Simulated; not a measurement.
# P, r2SCAN: a self-consistent calculation at fixed positions

Program: an electronic-structure code (development build), plane waves with its own PAW datasets. The system is an isolated atom, molecule or cluster in a periodic box.

## Input

Lengths are in Å, energies in eV and positions fractional. Keys for the starting density, mixing and convergence are left out.

```yaml
crystal:
  lattice:
    - [8.48792, 0.0, 0.0]
    - [0.0, 10.424571, 0.0]
    - [0.0, 0.0, 11.328223]
  atoms:
    - { symbol: P, position: [0.368916, 0.241526, 0.734753] }
kpoints:
  mp_grid: { grid: [1, 1, 1], shift: [0.0, 0.0, 0.0] }
magnetization:
  spin_polarized: false
scf:
  occupations: { method: fermi_dirac, width: 0.0319 }
  lower_state_search: "off"
hamiltonian:
  pseudopotentials: { kind: paw }
  xc: r2scan
basis:
  ecutwfc: 500
```

## Result

- Free energy: -753.4362 eV per cell, -753.4362 eV per atom (its zero depends on the PAW datasets)
- Energy extrapolated to zero smearing: -753.3698 eV per cell
- Valence electrons: 5
- k-points at the start of the run: 1
- Spin: not polarised

Electrons near each atom are the smooth valence density's integral over a sphere (radii in Å: P 1.39). The spheres may overlap, only waves up to 11 Å⁻¹ are summed, and the values aren't ionic charges.

| Atom | Electrons |
|---|---|
| P 1 | 3.68 |

Long-wave Fourier components of the smooth valence density, as its integral over the cell times exp(-iG·r), in electrons:

| h k l | d, Å | Re | Im |
|---|---|---|---|
| 0 0 1 | 11.328 | -0.44 | 4.59 |
| 0 1 0 | 10.425 | 0.24 | -4.53 |
| 1 0 0 | 8.488 | -2.94 | -3.17 |
| 0 1 1 | 7.671 | 4.14 | 0.62 |
| 0 1 -1 | 7.671 | -4.18 | 0.18 |
| 1 0 1 | 6.793 | 3.17 | -2.42 |
| 1 0 -1 | 6.793 | -2.66 | 2.98 |
| 1 1 0 | 6.582 | -3.02 | 2.52 |
| 1 -1 0 | 6.582 | 2.74 | -2.82 |
| 1 1 1 | 5.691 | -2.05 | -3.00 |
| 1 1 -1 | 5.691 | 2.58 | 2.56 |
| 1 -1 1 | 5.691 | 2.35 | 2.77 |
| 1 -1 -1 | 5.691 | -2.84 | -2.27 |
| 0 0 2 | 5.664 | -3.56 | -0.69 |

This state isn't known to be the ground state.
